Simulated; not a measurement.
# Ba2H2Zn2, r2SCAN: a self-consistent calculation at fixed positions

Program: an electronic-structure code (development build), plane waves with its own PAW datasets. The cell is a known structure type with other elements put in, then strained and with its atoms displaced. It was generated, and needn't be a real material.

## Input

Lengths are in Å, energies in eV and positions fractional. Keys for the starting density, mixing and convergence are left out.

```yaml
crystal:
  lattice:
    - [4.112958, 0.008175, -0.005504]
    - [0.008175, 4.129217, -0.008637]
    - [-0.008969, -0.014074, 6.765384]
  atoms:
    - { symbol: Ba, position: [0.031758, 0.507115, 0.244382] }
    - { symbol: Ba, position: [0.467949, 0.022859, 0.797094] }
    - { symbol: H, position: [0.986644, 0.992584, 0.039594] }
    - { symbol: H, position: [0.519602, 0.502442, 0.002537] }
    - { symbol: Zn, position: [0.031561, 0.425638, 0.688101] }
    - { symbol: Zn, position: [0.472546, 0.931693, 0.302917] }
kpoints:
  mp_grid: { grid: [5, 4, 3], shift: [0.0, 0.0, 0.0] }
magnetization:
  spin_polarized: false
scf:
  occupations: { method: fermi_dirac }
  lower_state_search: "off"
hamiltonian:
  pseudopotentials: { kind: paw }
  xc: r2scan
basis:
  ecutwfc: 500
```

## Result

- Free energy: -18610.3380 eV per cell, -3101.7230 eV per atom (its zero depends on the PAW datasets)
- Energy extrapolated to zero smearing: -18610.2861 eV per cell
- Valence electrons: 46
- k-points at the start of the run: 31
- Spin: not polarised

Electrons near each atom are the smooth valence density's integral over a sphere (radii in Å: Ba 1.40, H 0.66, Zn 1.40). The spheres may overlap, only waves up to 11 Å⁻¹ are summed, and the values aren't ionic charges.

| Atom | Electrons |
|---|---|
| Ba 1 | 7.55 |
| Ba 2 | 7.52 |
| H 3 | 0.65 |
| H 4 | 0.65 |
| Zn 5 | 11.26 |
| Zn 6 | 11.25 |

Long-wave Fourier components of the smooth valence density, as its integral over the cell times exp(-iG·r), in electrons:

| h k l | d, Å | Re | Im |
|---|---|---|---|
| 0 0 1 | 6.765 | -3.29 | -0.80 |
| 0 1 0 | 4.129 | 0.11 | -0.81 |
| 1 0 0 | 4.113 | -0.04 | -5.58 |
| 0 1 -1 | 3.531 | -6.78 | 7.19 |
| 1 0 -1 | 3.519 | -1.76 | -7.04 |
| 0 1 1 | 3.518 | 9.69 | -6.80 |
| 1 0 1 | 3.510 | -1.41 | 9.25 |
| 0 0 2 | 3.383 | -19.3 | 0.80 |
| 1 1 0 | 2.920 | -19.7 | -6.38 |
| 1 -1 0 | 2.908 | -19.2 | 6.63 |
| 1 1 -1 | 2.686 | 7.00 | 3.29 |
| 1 1 1 | 2.676 | 4.03 | 1.20 |
| 1 -1 1 | 2.673 | 4.04 | -1.31 |
| 1 -1 -1 | 2.671 | 6.74 | -4.35 |

This state isn't known to be the ground state.
